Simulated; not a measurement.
# ZrCs2BrCl5, Hartree-Fock: a self-consistent calculation at fixed positions

Program: an electronic-structure code (development build), plane waves with its own PAW datasets. The cell is a crystal's, with a point defect. It was generated, and needn't be a real material.

## Input

Lengths are in Å, energies in eV and positions fractional. Keys for the starting density, mixing and convergence are left out.

```yaml
crystal:
  lattice:
    - [0.041085, 5.155501, 5.201733]
    - [5.096808, 0.07346, 5.169359]
    - [5.251018, 5.277336, -0.08075]
  atoms:
    - { symbol: Zr, position: [0.006705, 0.97207, 0.019855] }
    - { symbol: Cs, position: [0.232671, 0.254115, 0.252621] }
    - { symbol: Cs, position: [0.734129, 0.737677, 0.748415] }
    - { symbol: Br, position: [0.764073, 0.234221, 0.24903] }
    - { symbol: Cl, position: [0.214829, 0.800295, 0.212851] }
    - { symbol: Cl, position: [0.20901, 0.766628, 0.798766] }
    - { symbol: Cl, position: [0.782775, 0.22824, 0.772533] }
    - { symbol: Cl, position: [0.228811, 0.245654, 0.753924] }
    - { symbol: Cl, position: [0.794175, 0.761717, 0.230529] }
kpoints:
  mp_grid: { grid: [2, 2, 2], shift: [0, 0, 0] }
magnetization:
  spin_polarized: false
scf:
  occupations: { method: fermi_dirac }
hamiltonian:
  pseudopotentials: { kind: paw }
  xc: hf
basis:
  ecutwfc: 420
```

## Result

The hybrid ran on the mesh above. Its free energy and density were then corrected to a 3×3×3 mesh, by adding the change that a PBE run showed between the two meshes.

- Free energy: -23434.7146 eV per cell, -2603.8572 eV per atom (its zero depends on the PAW datasets)
- Valence electrons: 72
- k-points at the start of the run: 8
- Spin: not polarised

Electrons near each atom are the smooth valence density's integral over a sphere (radii in Å: Zr 1.40, Cs 1.40, Br 1.40, Cl 1.28). The spheres may overlap, only waves up to 11 Å⁻¹ are summed, and the values aren't ionic charges.

| Atom | Electrons |
|---|---|
| Zr 1 | 10.48 |
| Cs 2 | 6.67 |
| Cs 3 | 6.67 |
| Br 4 | 6.28 |
| Cl 5 | 6.55 |
| Cl 6 | 6.46 |
| Cl 7 | 6.36 |
| Cl 8 | 6.31 |
| Cl 9 | 6.46 |

Long-wave Fourier components of the smooth valence density, as its integral over the cell times exp(-iG·r), in electrons:

| h k l | d, Å | Re | Im |
|---|---|---|---|
| 0 0 1 | 6.126 | 14.2 | -0.86 |
| 1 1 1 | 6.001 | 15.5 | 0.15 |
| 1 0 0 | 5.936 | 16.4 | -0.58 |
| 0 1 0 | 5.886 | 13.0 | 1.33 |
| 1 1 0 | 5.225 | 8.28 | 0.71 |
| 1 0 1 | 5.177 | 8.75 | -4.20 |
| 0 1 1 | 5.150 | 9.16 | 1.69 |
| 1 1 2 | 3.722 | 7.86 | 2.08 |
| 1 0 -1 | 3.708 | 8.00 | 0.17 |
| 0 1 -1 | 3.693 | 6.29 | 5.42 |
| 2 1 1 | 3.662 | 6.90 | 3.07 |
| 1 2 1 | 3.629 | 6.84 | 2.74 |
| 1 -1 0 | 3.584 | 7.63 | -2.91 |
| 1 1 -1 | 3.182 | 6.40 | 1.55 |

This state isn't known to be the ground state.
